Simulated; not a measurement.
# Ga10Mn4, PBE: a self-consistent calculation at fixed positions

Program: an electronic-structure code (development build), plane waves with its own PAW datasets. The cell is disordered. It was generated, and needn't be a real material.

## Input

Lengths are in Å, energies in eV and positions fractional. Keys for the starting density, mixing and convergence are left out.

```yaml
crystal:
  lattice:
    - [6.722253, 0.351184, 1.05288]
    - [0.071431, 6.399048, -0.049803]
    - [0.18285, -0.319829, 5.387773]
  atoms:
    - { symbol: Ga, position: [0.289237, 0.01637, 0.684843] }
    - { symbol: Ga, position: [0.36902, 0.559533, 0.696565] }
    - { symbol: Ga, position: [0.858332, 0.047341, 0.859379] }
    - { symbol: Ga, position: [0.397733, 0.950042, 0.214682] }
    - { symbol: Ga, position: [0.66794, 0.168942, 0.315635] }
    - { symbol: Ga, position: [0.709541, 0.698102, 0.845777] }
    - { symbol: Ga, position: [0.351188, 0.565789, 0.238941] }
    - { symbol: Ga, position: [0.970991, 0.480333, 0.2705] }
    - { symbol: Ga, position: [0.056299, 0.751932, 0.570248] }
    - { symbol: Ga, position: [0.667706, 0.732212, 0.362878] }
    - { symbol: Mn, position: [0.105204, 0.793698, 0.032136] }
    - { symbol: Mn, position: [0.01688, 0.40456, 0.786431] }
    - { symbol: Mn, position: [0.032509, 0.111442, 0.397739] }
    - { symbol: Mn, position: [0.507451, 0.249154, 0.922072] }
kpoints:
  mp_grid: { grid: [3, 3, 4], shift: [0.5, 0.5, 0.0] }
magnetization:
  spin_polarized: false
scf:
  occupations: { method: fermi_dirac }
  lower_state_search: "off"
hamiltonian:
  pseudopotentials: { kind: paw }
  xc: pbe
basis:
  ecutwfc: 420
```

## Result

- Free energy: -53419.3190 eV per cell, -3815.6656 eV per atom (its zero depends on the PAW datasets)
- Energy extrapolated to zero smearing: -53419.0067 eV per cell
- Valence electrons: 190
- k-points at the start of the run: 19
- Spin: not polarised

Electrons near each atom are the smooth valence density's integral over a sphere (radii in Å: Ga 1.40, Mn 1.40). The spheres may overlap, only waves up to 11 Å⁻¹ are summed, and the values aren't ionic charges.

| Atom | Electrons |
|---|---|
| Ga 1 | 12.16 |
| Ga 2 | 12.17 |
| Ga 3 | 12.26 |
| Ga 4 | 12.36 |
| Ga 5 | 11.99 |
| Ga 6 | 12.05 |
| Ga 7 | 12.27 |
| Ga 8 | 12.26 |
| Ga 9 | 12.52 |
| Ga 10 | 12.11 |
| Mn 11 | 14.62 |
| Mn 12 | 14.35 |
| Mn 13 | 14.49 |
| Mn 14 | 14.32 |

Long-wave Fourier components of the smooth valence density, as its integral over the cell times exp(-iG·r), in electrons:

| h k l | d, Å | Re | Im |
|---|---|---|---|
| 1 0 0 | 6.677 | 12.4 | -9.61 |
| 0 1 0 | 6.367 | 4.50 | 13.8 |
| 0 0 1 | 5.291 | 2.03 | -0.03 |
| 1 1 0 | 4.791 | 7.05 | 5.23 |
| 1 0 1 | 4.592 | -5.28 | 12.2 |
| 1 -1 0 | 4.444 | -9.80 | -1.06 |
| 0 1 -1 | 4.238 | -4.23 | 1.20 |
| 0 1 1 | 3.919 | 1.26 | -7.17 |
| 1 0 -1 | 3.810 | -12.8 | -3.98 |
| 1 -1 1 | 3.755 | -1.37 | 5.72 |
| 1 1 1 | 3.694 | -5.12 | 15.1 |
| 1 1 -1 | 3.424 | 6.82 | 17.7 |
| 2 0 0 | 3.339 | 21.5 | -0.53 |
| 0 2 0 | 3.184 | 1.80 | -23.2 |

This state isn't known to be the ground state.
